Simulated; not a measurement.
# Co3Dy3Ge3, PBE: a self-consistent calculation at fixed positions

Program: an electronic-structure code (development build), plane waves with its own PAW datasets. The cell is a known structure type with other elements put in, then strained and with its atoms displaced. It was generated, and needn't be a real material.

## Input

Lengths are in Å, energies in eV and positions fractional. Keys for the starting density, mixing and convergence are left out.

```yaml
crystal:
  lattice:
    - [3.37953, 5.84258, 0.001624]
    - [-3.383044, 5.844609, 0.01416]
    - [-0.007411, 0.005388, 4.000353]
  atoms:
    - { symbol: Co, position: [0.318136, 0.339324, 0.586682] }
    - { symbol: Co, position: [0.643042, 0.641311, 0.558553] }
    - { symbol: Co, position: [0.993192, 0.022968, 0.941951] }
    - { symbol: Dy, position: [0.558196, 0.449138, 0.023668] }
    - { symbol: Dy, position: [0.432938, 0.96404, 0.013162] }
    - { symbol: Dy, position: [0.988978, 0.596097, 0.955301] }
    - { symbol: Ge, position: [0.22721, 0.684901, 0.4948] }
    - { symbol: Ge, position: [0.793323, 0.012483, 0.511034] }
    - { symbol: Ge, position: [0.999319, 0.226139, 0.482408] }
kpoints:
  mp_grid: { grid: [3, 3, 5], shift: [0.0, 0.0, 0.5] }
magnetization:
  spin_polarized: false
scf:
  occupations: { method: fermi_dirac }
  lower_state_search: "off"
hamiltonian:
  pseudopotentials: { kind: paw }
  xc: pbe
basis:
  ecutwfc: 420
```

## Result

- Free energy: -60070.7357 eV per cell, -6674.5262 eV per atom (its zero depends on the PAW datasets)
- Energy extrapolated to zero smearing: -60069.6464 eV per cell
- Valence electrons: 153
- k-points at the start of the run: 23
- Spin: not polarised

Electrons near each atom are the smooth valence density's integral over a sphere (radii in Å: Co 1.39, Dy 1.40, Ge 1.40). The spheres may overlap, only waves up to 11 Å⁻¹ are summed, and the values aren't ionic charges.

| Atom | Electrons |
|---|---|
| Co 1 | 16.95 |
| Co 2 | 16.78 |
| Co 3 | 16.95 |
| Dy 4 | 18.17 |
| Dy 5 | 18.02 |
| Dy 6 | 18.15 |
| Ge 7 | 13.39 |
| Ge 8 | 13.19 |
| Ge 9 | 13.15 |

Long-wave Fourier components of the smooth valence density, as its integral over the cell times exp(-iG·r), in electrons:

| h k l | d, Å | Re | Im |
|---|---|---|---|
| 0 1 0 | 5.855 | -7.27 | 3.07 |
| 1 0 0 | 5.852 | 2.31 | -1.31 |
| 1 1 0 | 5.844 | 9.05 | -0.26 |
| 0 0 1 | 4.000 | -1.12 | 17.6 |
| 1 -1 0 | 3.381 | 19.8 | 7.38 |
| 1 2 0 | 3.377 | 7.97 | -11.5 |
| 2 1 0 | 3.375 | 20.2 | 18.7 |
| 0 1 1 | 3.310 | 7.81 | 2.27 |
| 1 0 -1 | 3.305 | -2.67 | -3.02 |
| 1 1 1 | 3.305 | -5.95 | -10.3 |
| 1 0 1 | 3.300 | -0.04 | 6.17 |
| 1 1 -1 | 3.297 | 3.82 | -1.02 |
| 0 1 -1 | 3.296 | 8.74 | 9.45 |
| 0 2 0 | 2.927 | 23.5 | -14.6 |

This state isn't known to be the ground state.
